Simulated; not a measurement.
# La2Br4, r2SCAN: a self-consistent calculation at fixed positions

Program: an electronic-structure code (development build), plane waves with its own PAW datasets. The cell matches entry 1540321 of the Crystallography Open Database, at 1.005 times its volume per atom.

## Input

Lengths are in Å, energies in eV and positions fractional. Keys for the starting density, mixing and convergence are left out.

```yaml
crystal:
  lattice:
    - [2.053009, 3.55591, 0.0]
    - [-2.053009, 3.55591, 0.0]
    - [0.0, 0.0, 13.924475]
  atoms:
    - { symbol: La, position: [0.0, 0.0, 0.25] }
    - { symbol: La, position: [0.0, 0.0, 0.75] }
    - { symbol: Br, position: [0.3333, 0.3334, 0.3907] }
    - { symbol: Br, position: [0.6666, 0.6667, 0.8907] }
    - { symbol: Br, position: [0.3333, 0.3334, 0.1093] }
    - { symbol: Br, position: [0.6667, 0.6667, 0.6093] }
kpoints:
  mp_grid: { grid: [5, 5, 2], shift: [0.0, 0.0, 0.0] }
magnetization:
  spin_polarized: false
scf:
  occupations: { method: fermi_dirac }
  lower_state_search: "off"
hamiltonian:
  pseudopotentials: { kind: paw }
  xc: r2scan
total_charge: -1
basis:
  ecutwfc: 500
```

## Result

- Free energy: -23705.4313 eV per cell, -3950.9052 eV per atom (its zero depends on the PAW datasets)
- Energy extrapolated to zero smearing: -23705.3422 eV per cell
- Valence electrons: 51
- k-points at the start of the run: 18
- Spin: not polarised

Electrons near each atom are the smooth valence density's integral over a sphere (radii in Å: La 1.40, Br 1.40). The spheres may overlap, only waves up to 11 Å⁻¹ are summed, and the values aren't ionic charges.

| Atom | Electrons |
|---|---|
| La 1 | 8.25 |
| La 2 | 8.25 |
| Br 3 | 6.18 |
| Br 4 | 6.18 |
| Br 5 | 6.18 |
| Br 6 | 6.18 |

Long-wave Fourier components of the smooth valence density, as its integral over the cell times exp(-iG·r), in electrons:

| h k l | d, Å | Re | Im |
|---|---|---|---|
| 0 0 2 | 6.962 | -12.9 | 0.00 |
| 0 1 0 | 3.556 | 2.59 | 0.00 |
| 1 0 0 | 3.556 | 2.59 | 0.00 |
| 1 1 0 | 3.556 | 2.59 | 0.00 |
| 0 0 4 | 3.481 | -3.20 | 0.00 |
| 0 1 1 | 3.445 | -7.76 | 0.00 |
| 0 1 -1 | 3.445 | 7.76 | 0.00 |
| 1 0 1 | 3.445 | -7.77 | 0.00 |
| 1 0 -1 | 3.445 | 7.76 | 0.00 |
| 1 1 1 | 3.445 | 7.77 | 0.00 |
| 1 1 -1 | 3.445 | -7.76 | 0.00 |
| 0 1 2 | 3.167 | -9.81 | 0.00 |
| 0 1 -2 | 3.167 | -9.81 | 0.00 |
| 1 0 2 | 3.167 | -9.81 | 0.00 |

This state isn't known to be the ground state.
